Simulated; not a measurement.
# Fe2F4, PBE +U: a self-consistent calculation at fixed positions

Program: an electronic-structure code (development build), plane waves with its own PAW datasets. The cell is a known structure type with other elements put in, at an estimated volume. It was generated, and needn't be a real material.

## Input

Lengths are in Å, energies in eV and positions fractional. Keys for the starting density, mixing and convergence are left out.

```yaml
crystal:
  lattice:
    - [5.02761248, 0.0, 0.0]
    - [0.0, 5.02761248, 0.0]
    - [0.0, 0.0, 3.30490949]
  atoms:
    - { symbol: Fe, position: [0.0, 0.0, 0.0], spin: 4.0 }
    - { symbol: Fe, position: [0.5, 0.5, 0.5], spin: -4.0 }
    - { symbol: F, position: [0.304, 0.304, 0.0] }
    - { symbol: F, position: [0.696, 0.696, 0.0] }
    - { symbol: F, position: [0.804, 0.196, 0.5] }
    - { symbol: F, position: [0.196, 0.804, 0.5] }
kpoints:
  mp_grid: { grid: [4, 4, 5], shift: [0.5, 0.5, 0.0] }
magnetization:
  spin_polarized: true
scf:
  occupations: { method: fermi_dirac }
hamiltonian:
  pseudopotentials: { kind: paw }
  xc: pbe
  hubbard:
    sites: [{ species: Fe, l: d, u_eff: 6.85 }]
    projectors: all-electron-ortho-atomic
basis:
  ecutwfc: 420
```

## Result

- Free energy: -12193.0551 eV per cell, -2032.1758 eV per atom (its zero depends on the PAW datasets)
- Energy extrapolated to zero smearing: -12193.0551 eV per cell
- Valence electrons: 60
- k-points at the start of the run: 18
- Spin: collinear
- Total spin moment of the cell: about 0.0 μB

Electrons near each atom are the smooth valence density's integral over a sphere (radii in Å: Fe 1.40, F 0.96). The spheres may overlap, only waves up to 11 Å⁻¹ are summed, and the values aren't ionic charges. The spin moments are the program's own, from other spheres that don't overlap.

| Atom | Electrons | Spin moment, μB |
|---|---|---|
| Fe 1 | 14.94 | 3.56 |
| Fe 2 | 14.94 | -3.56 |
| F 3 | 6.71 | -0.01 |
| F 4 | 6.71 | -0.01 |
| F 5 | 6.71 | 0.01 |
| F 6 | 6.71 | 0.01 |

Long-wave Fourier components of the smooth valence density, as its integral over the cell times exp(-iG·r), in electrons:

| h k l | d, Å | Re | Im |
|---|---|---|---|
| 1 1 0 | 3.555 | 26.9 | 0.00 |
| 1 -1 0 | 3.555 | 26.9 | 0.00 |
| 0 1 1 | 2.762 | 14.5 | 0.00 |
| 0 1 -1 | 2.762 | 14.5 | 0.00 |
| 1 0 1 | 2.762 | 14.5 | 0.00 |
| 1 0 -1 | 2.762 | 14.5 | 0.00 |
| 0 2 0 | 2.514 | 5.07 | 0.00 |
| 2 0 0 | 2.514 | 5.07 | 0.00 |
| 1 1 1 | 2.421 | -16.9 | 0.00 |
| 1 1 -1 | 2.421 | -16.9 | 0.00 |
| 1 -1 1 | 2.421 | 16.9 | 0.00 |
| 1 -1 -1 | 2.421 | 16.9 | 0.00 |
| 1 2 0 | 2.248 | 10.8 | 0.00 |
| 1 -2 0 | 2.248 | -10.8 | 0.00 |

This state isn't known to be the ground state.
